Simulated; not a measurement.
# Cs2Br6Fe2, r2SCAN: a self-consistent calculation at fixed positions

Program: an electronic-structure code (development build), plane waves with its own PAW datasets. The cell is a slab in vacuum. It was generated, and needn't be a real material.

## Input

Lengths are in Å, energies in eV and positions fractional. Keys for the starting density, mixing and convergence are left out.

```yaml
crystal:
  lattice:
    - [7.539944, 0.0, 0.0]
    - [0.008285, -6.101672, 0.0]
    - [0.0, 0.0, 17.376393]
  atoms:
    - { symbol: Cs, position: [0.776649, 0.76264, 0.316483] }
    - { symbol: Cs, position: [0.73971, 0.211115, 0.068735] }
    - { symbol: Br, position: [0.494017, 0.186812, 0.257827] }
    - { symbol: Br, position: [0.283812, 0.726382, 0.303702] }
    - { symbol: Br, position: [0.013061, 0.237367, 0.236395] }
    - { symbol: Br, position: [0.035435, 0.727261, 0.129741] }
    - { symbol: Br, position: [0.242881, 0.242856, 0.060644] }
    - { symbol: Br, position: [0.486277, 0.73837, 0.129471] }
    - { symbol: Fe, position: [0.237912, 0.992559, 0.182694], spin: 4.0 }
    - { symbol: Fe, position: [0.239417, 0.482185, 0.190322], spin: 4.0 }
kpoints:
  mp_grid: { grid: [3, 3, 1], shift: [0.5, 0.5, 0.0] }
magnetization:
  spin_polarized: true
scf:
  occupations: { method: fermi_dirac }
hamiltonian:
  pseudopotentials: { kind: paw }
  xc: r2scan
basis:
  ecutwfc: 500
```

## Result

- Free energy: -37112.3517 eV per cell, -3711.2352 eV per atom (its zero depends on the PAW datasets)
- Energy extrapolated to zero smearing: -37112.3357 eV per cell
- Valence electrons: 92
- k-points at the start of the run: 5
- Spin: collinear
- Total spin moment of the cell: about 8.0 μB

Electrons near each atom are the smooth valence density's integral over a sphere (radii in Å: Cs 1.40, Br 1.40, Fe 1.40). The spheres may overlap, only waves up to 11 Å⁻¹ are summed, and the values aren't ionic charges. The spin moments are the program's own, from other spheres that don't overlap.

| Atom | Electrons | Spin moment, μB |
|---|---|---|
| Cs 1 | 6.67 | 0.01 |
| Cs 2 | 6.67 | 0.01 |
| Br 3 | 6.14 | 0.08 |
| Br 4 | 6.17 | 0.10 |
| Br 5 | 6.25 | 0.09 |
| Br 6 | 6.26 | 0.09 |
| Br 7 | 6.14 | 0.09 |
| Br 8 | 6.17 | 0.08 |
| Fe 9 | 15.23 | 3.50 |
| Fe 10 | 15.27 | 3.41 |

Long-wave Fourier components of the smooth valence density, as the integral over the cell of the density times exp(-iG·r), in electrons:

| h k l | d, Å | Re | Im |
|---|---|---|---|
| 0 0 1 | 17.376 | 30.4 | -73.2 |
| 0 0 2 | 8.688 | -35.1 | -35.5 |
| 1 0 0 | 7.540 | 1.54 | -30.5 |
| 1 0 1 | 6.917 | -26.3 | -14.3 |
| 1 0 -1 | 6.917 | 29.0 | -11.3 |
| 0 1 0 | 6.102 | 3.00 | -0.43 |
| 0 0 3 | 5.792 | -20.6 | 7.83 |
| 0 1 1 | 5.757 | 4.27 | -9.93 |
| 0 1 -1 | 5.757 | -1.37 | -6.08 |
| 1 0 2 | 5.694 | -23.2 | 17.8 |
| 1 0 -2 | 5.694 | 20.9 | 23.0 |
| 0 1 2 | 4.993 | -6.01 | -6.34 |
| 0 1 -2 | 4.993 | 5.89 | -4.18 |
| 1 1 0 | 4.746 | -1.78 | 1.82 |

This state isn't known to be the ground state.
